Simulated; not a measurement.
# Fe4Ga4Er4, r2SCAN: a self-consistent calculation at fixed positions

Program: an electronic-structure code (development build), plane waves with its own PAW datasets. The cell is a known structure type with other elements put in, at an estimated volume. It was generated, and needn't be a real material.

## Input

Lengths are in Å, energies in eV and positions fractional. Keys for the starting density, mixing and convergence are left out.

```yaml
crystal:
  lattice:
    - [6.907662, 0.0, 0.0]
    - [0.0, 4.30924, 0.0]
    - [0.0, 0.0, 6.914596]
  atoms:
    - { symbol: Fe, position: [0.803, 0.25, 0.608] }
    - { symbol: Fe, position: [0.697, 0.75, 0.108] }
    - { symbol: Fe, position: [0.303, 0.25, 0.892] }
    - { symbol: Fe, position: [0.197, 0.75, 0.392] }
    - { symbol: Ga, position: [0.169, 0.25, 0.576] }
    - { symbol: Ga, position: [0.331, 0.75, 0.076] }
    - { symbol: Ga, position: [0.669, 0.25, 0.924] }
    - { symbol: Ga, position: [0.831, 0.75, 0.424] }
    - { symbol: Er, position: [0.014, 0.25, 0.183] }
    - { symbol: Er, position: [0.486, 0.75, 0.683] }
    - { symbol: Er, position: [0.514, 0.25, 0.317] }
    - { symbol: Er, position: [0.986, 0.75, 0.817] }
kpoints:
  mp_grid: { grid: [3, 4, 3], shift: [0.0, 0.0, 0.0] }
magnetization:
  spin_polarized: false
scf:
  occupations: { method: fermi_dirac }
  lower_state_search: standard
hamiltonian:
  pseudopotentials: { kind: paw }
  xc: r2scan
basis:
  ecutwfc: 500
```

## Result

- Free energy: -81490.8451 eV per cell, -6790.9038 eV per atom (its zero depends on the PAW datasets)
- Energy extrapolated to zero smearing: -81489.9870 eV per cell
- Valence electrons: 204
- k-points at the start of the run: 19 (the crystal's symmetry wasn't imposed)
- Spin: not polarised

Electrons near each atom are the smooth valence density's integral over a sphere (radii in Å: Fe 1.40, Ga 1.40, Er 1.40). The spheres may overlap, only waves up to 11 Å⁻¹ are summed, and the values aren't ionic charges.

| Atom | Electrons |
|---|---|
| Fe 1 | 15.83 |
| Fe 2 | 15.83 |
| Fe 3 | 15.83 |
| Fe 4 | 15.83 |
| Ga 5 | 12.41 |
| Ga 6 | 12.41 |
| Ga 7 | 12.41 |
| Ga 8 | 12.41 |
| Er 9 | 20.08 |
| Er 10 | 20.08 |
| Er 11 | 20.08 |
| Er 12 | 20.08 |

Long-wave Fourier components of the smooth valence density, as its integral over the cell times exp(-iG·r), in electrons:

| h k l | d, Å | Re | Im |
|---|---|---|---|
| 1 0 1 | 4.887 | -3.69 | 0.00 |
| 1 0 -1 | 4.887 | -3.69 | 0.00 |
| 0 1 1 | 3.657 | -8.99 | 0.00 |
| 0 1 -1 | 3.657 | 8.99 | 0.00 |
| 0 0 2 | 3.457 | -9.13 | 0.00 |
| 2 0 0 | 3.454 | 2.39 | 0.00 |
| 1 1 1 | 3.232 | -8.00 | 0.00 |
| 1 1 -1 | 3.232 | -7.99 | 0.00 |
| 1 -1 1 | 3.232 | 7.99 | 0.00 |
| 1 -1 -1 | 3.232 | 7.99 | 0.00 |
| 1 0 2 | 3.092 | 13.0 | 0.00 |
| 1 0 -2 | 3.092 | -13.0 | 0.00 |
| 2 0 1 | 3.090 | -13.0 | 0.00 |
| 2 0 -1 | 3.090 | 13.0 | 0.00 |

This state isn't known to be the ground state.
